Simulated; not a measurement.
# Si2Be2Y, PBE: a self-consistent calculation at fixed positions

Program: an electronic-structure code (development build), plane waves with its own PAW datasets. The cell is a known structure type with other elements put in, then strained and with its atoms displaced. It was generated, and needn't be a real material.

## Input

Lengths are in Å, energies in eV and positions fractional. Keys for the starting density, mixing and convergence are left out.

```yaml
crystal:
  lattice:
    - [-0.046742, 3.78621, 0.074466]
    - [3.715206, -0.046742, 0.031943]
    - [1.79167, 1.770512, -5.01034]
  atoms:
    - { symbol: Si, position: [0.301487, 0.303652, 0.253906] }
    - { symbol: Si, position: [0.660414, 0.628153, 0.737857] }
    - { symbol: Be, position: [0.745125, 0.280155, 0.488601] }
    - { symbol: Be, position: [0.210878, 0.763928, 0.46952] }
    - { symbol: "Y", position: [0.99732, 0.976898, 0.98438] }
kpoints:
  mp_grid: { grid: [5, 5, 4], shift: [0.5, 0.5, 0.0] }
magnetization:
  spin_polarized: false
scf:
  occupations: { method: fermi_dirac }
  lower_state_search: "off"
hamiltonian:
  pseudopotentials: { kind: paw }
  xc: pbe
basis:
  ecutwfc: 420
```

## Result

- Free energy: -5306.3607 eV per cell, -1061.2721 eV per atom (its zero depends on the PAW datasets)
- Energy extrapolated to zero smearing: -5306.3349 eV per cell
- Valence electrons: 23
- k-points at the start of the run: 51
- Spin: not polarised

Electrons near each atom are the smooth valence density's integral over a sphere (radii in Å: Si 1.40, Be 1.31, Y 1.40). The spheres may overlap, only waves up to 11 Å⁻¹ are summed, and the values aren't ionic charges.

| Atom | Electrons |
|---|---|
| Si 1 | 3.76 |
| Si 2 | 3.66 |
| Be 3 | 2.26 |
| Be 4 | 2.38 |
| Y 5 | 9.06 |

Long-wave Fourier components of the smooth valence density, as its integral over the cell times exp(-iG·r), in electrons:

| h k l | d, Å | Re | Im |
|---|---|---|---|
| 0 0 1 | 5.060 | 5.22 | 0.44 |
| 1 0 0 | 3.591 | 5.17 | -0.06 |
| 0 1 0 | 3.507 | 4.43 | 0.56 |
| 1 0 1 | 3.498 | 3.01 | 0.21 |
| 0 1 1 | 3.467 | 3.60 | 0.84 |
| 1 -1 0 | 2.685 | 5.15 | -1.06 |
| 1 1 1 | 2.617 | 4.44 | 1.46 |
| 1 0 -1 | 2.569 | 5.54 | -0.22 |
| 0 0 2 | 2.530 | 3.55 | 0.97 |
| 0 1 -1 | 2.519 | 5.22 | 0.44 |
| 0 1 2 | 2.475 | 4.30 | 1.57 |
| 1 0 2 | 2.470 | 4.67 | 1.02 |
| 1 -1 -1 | 2.387 | 4.13 | -0.71 |
| 1 1 0 | 2.363 | 3.76 | 0.40 |

This state isn't known to be the ground state.
